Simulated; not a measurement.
# Tl3Y3Mg3, revPBE: a self-consistent calculation at fixed positions

Program: an electronic-structure code (development build), plane waves with its own PAW datasets. The cell matches entry 7222790 of the Crystallography Open Database, at 0.998 times its volume per atom.

## Input

Lengths are in Å, energies in eV and positions fractional. Keys for the starting density, mixing and convergence are left out.

```yaml
crystal:
  lattice:
    - [3.750153, 6.495454, 0.0]
    - [-3.750153, 6.495454, 0.0]
    - [0.0, 0.0, 4.595623]
  atoms:
    - { symbol: Tl, position: [0.3333, 0.3334, 0.5] }
    - { symbol: Tl, position: [0.6667, 0.6666, 0.5] }
    - { symbol: "Y", position: [0.5712, 0.4288, 0.0] }
    - { symbol: "Y", position: [0.4288, 0.0, 0.0] }
    - { symbol: "Y", position: [0.0, 0.5712, 0.0] }
    - { symbol: Tl, position: [0.0, 0.0, 0.0] }
    - { symbol: Mg, position: [0.2442, 0.7558, 0.5] }
    - { symbol: Mg, position: [0.7558, 0.0, 0.5] }
    - { symbol: Mg, position: [0.0, 0.2442, 0.5] }
kpoints:
  mp_grid: { grid: [3, 3, 4], shift: [0.0, 0.0, 0.5] }
magnetization:
  spin_polarized: false
scf:
  occupations: { method: cold, width: 0.0226 }
  lower_state_search: "off"
hamiltonian:
  pseudopotentials: { kind: paw }
  xc: revpbe
basis:
  ecutwfc: 420
```

## Result

- Free energy: -51705.3025 eV per cell, -5745.0336 eV per atom (its zero depends on the PAW datasets)
- Energy extrapolated to zero smearing: -51705.3025 eV per cell
- Valence electrons: 102
- k-points at the start of the run: 8
- Spin: not polarised

Electrons near each atom are the smooth valence density's integral over a sphere (radii in Å: Tl 1.40, Y 1.40, Mg 1.40). The spheres may overlap, only waves up to 11 Å⁻¹ are summed, and the values aren't ionic charges.

| Atom | Electrons |
|---|---|
| Tl 1 | 11.54 |
| Tl 2 | 11.54 |
| Y 3 | 8.80 |
| Y 4 | 8.80 |
| Y 5 | 8.80 |
| Tl 6 | 11.51 |
| Mg 7 | 8.98 |
| Mg 8 | 8.98 |
| Mg 9 | 8.98 |

Long-wave Fourier components of the smooth valence density, as its integral over the cell times exp(-iG·r), in electrons:

| h k l | d, Å | Re | Im |
|---|---|---|---|
| 0 1 0 | 6.495 | 2.38 | 0.00 |
| 1 0 0 | 6.495 | 2.39 | 0.00 |
| 1 1 0 | 6.495 | 2.39 | 0.00 |
| 0 0 1 | 4.596 | -12.0 | 0.00 |
| 0 1 1 | 3.752 | 3.51 | 0.00 |
| 0 1 -1 | 3.752 | 3.51 | 0.00 |
| 1 0 1 | 3.752 | 3.50 | 0.00 |
| 1 0 -1 | 3.752 | 3.50 | 0.00 |
| 1 1 1 | 3.752 | 3.50 | 0.00 |
| 1 1 -1 | 3.752 | 3.50 | 0.00 |
| 1 -1 0 | 3.750 | 10.9 | 4.27 |
| 1 2 0 | 3.750 | 10.9 | 4.27 |
| 2 1 0 | 3.750 | 10.9 | -4.27 |
| 0 2 0 | 3.248 | 5.38 | 0.00 |

This state isn't known to be the ground state.
